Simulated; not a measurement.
# In7Pd5O2, PBE: a self-consistent calculation at fixed positions

Program: an electronic-structure code (development build), plane waves with its own PAW datasets. The cell is a known structure type with other elements put in, then strained and with its atoms displaced. It was generated, and needn't be a real material.

## Input

Lengths are in Å, energies in eV and positions fractional. Keys for the starting density, mixing and convergence are left out.

```yaml
crystal:
  lattice:
    - [-0.13388, 7.909103, 0.165739]
    - [4.893292, -0.083906, -0.00799]
    - [2.391201, 3.763162, -7.185476]
  atoms:
    - { symbol: In, position: [0.495532, 0.005576, 0.999259] }
    - { symbol: In, position: [0.788422, 0.505941, 0.992285] }
    - { symbol: In, position: [0.208393, 0.501625, 0.000374] }
    - { symbol: Pd, position: [0.348678, 0.348526, 0.298736] }
    - { symbol: Pd, position: [0.653843, 0.653844, 0.69224] }
    - { symbol: Pd, position: [0.193745, 0.694379, 0.615597] }
    - { symbol: Pd, position: [0.808847, 0.312811, 0.384331] }
    - { symbol: In, position: [0.383032, 0.177061, 0.667725] }
    - { symbol: In, position: [0.953052, 0.165148, 0.659596] }
    - { symbol: In, position: [0.614441, 0.830432, 0.327081] }
    - { symbol: In, position: [0.054439, 0.84357, 0.329933] }
    - { symbol: O, position: [0.218484, 0.99447, 0.001707] }
    - { symbol: O, position: [0.781191, 0.01067, 0.001515] }
    - { symbol: Pd, position: [1.4e-05, 0.995048, 0.999514] }
kpoints:
  mp_grid: { grid: [3, 4, 3], shift: [0.5, 0.5, 0.5] }
magnetization:
  spin_polarized: false
scf:
  occupations: { method: fermi_dirac }
  lower_state_search: "off"
hamiltonian:
  pseudopotentials: { kind: paw }
  xc: pbe
basis:
  ecutwfc: 420
```

## Result

- Free energy: -75180.1520 eV per cell, -5370.0109 eV per atom (its zero depends on the PAW datasets)
- Energy extrapolated to zero smearing: -75180.0603 eV per cell
- Valence electrons: 193
- k-points at the start of the run: 18
- Spin: not polarised

Electrons near each atom are the smooth valence density's integral over a sphere (radii in Å: In 1.40, Pd 1.40, O 0.95). The spheres may overlap, only waves up to 11 Å⁻¹ are summed, and the values aren't ionic charges.

| Atom | Electrons |
|---|---|
| In 1 | 11.38 |
| In 2 | 11.33 |
| In 3 | 11.34 |
| Pd 4 | 17.00 |
| Pd 5 | 16.99 |
| Pd 6 | 17.07 |
| Pd 7 | 17.06 |
| In 8 | 11.33 |
| In 9 | 11.33 |
| In 10 | 11.32 |
| In 11 | 11.34 |
| O 12 | 5.86 |
| O 13 | 5.84 |
| Pd 14 | 18.58 |

Long-wave Fourier components of the smooth valence density, as its integral over the cell times exp(-iG·r), in electrons:

| h k l | d, Å | Re | Im |
|---|---|---|---|
| 0 0 1 | 7.260 | 3.95 | -0.36 |
| 1 0 0 | 7.064 | 10.3 | -0.86 |
| 1 0 1 | 6.822 | 9.09 | -0.30 |
| 0 1 1 | 4.638 | 7.76 | -0.22 |
| 0 1 0 | 4.632 | 7.24 | 0.28 |
| 1 -1 0 | 4.223 | 10.9 | -1.44 |
| 1 0 -1 | 4.205 | 5.71 | -0.83 |
| 1 1 1 | 4.097 | 8.21 | 1.60 |
| 1 0 2 | 4.053 | 6.00 | 1.17 |
| 2 0 1 | 3.950 | 19.0 | -0.45 |
| 1 -1 -1 | 3.689 | 8.35 | -1.06 |
| 0 0 2 | 3.630 | 13.6 | -1.27 |
| 1 -1 1 | 3.613 | 9.33 | -1.11 |
| 1 1 0 | 3.598 | 10.1 | -0.39 |

This state isn't known to be the ground state.
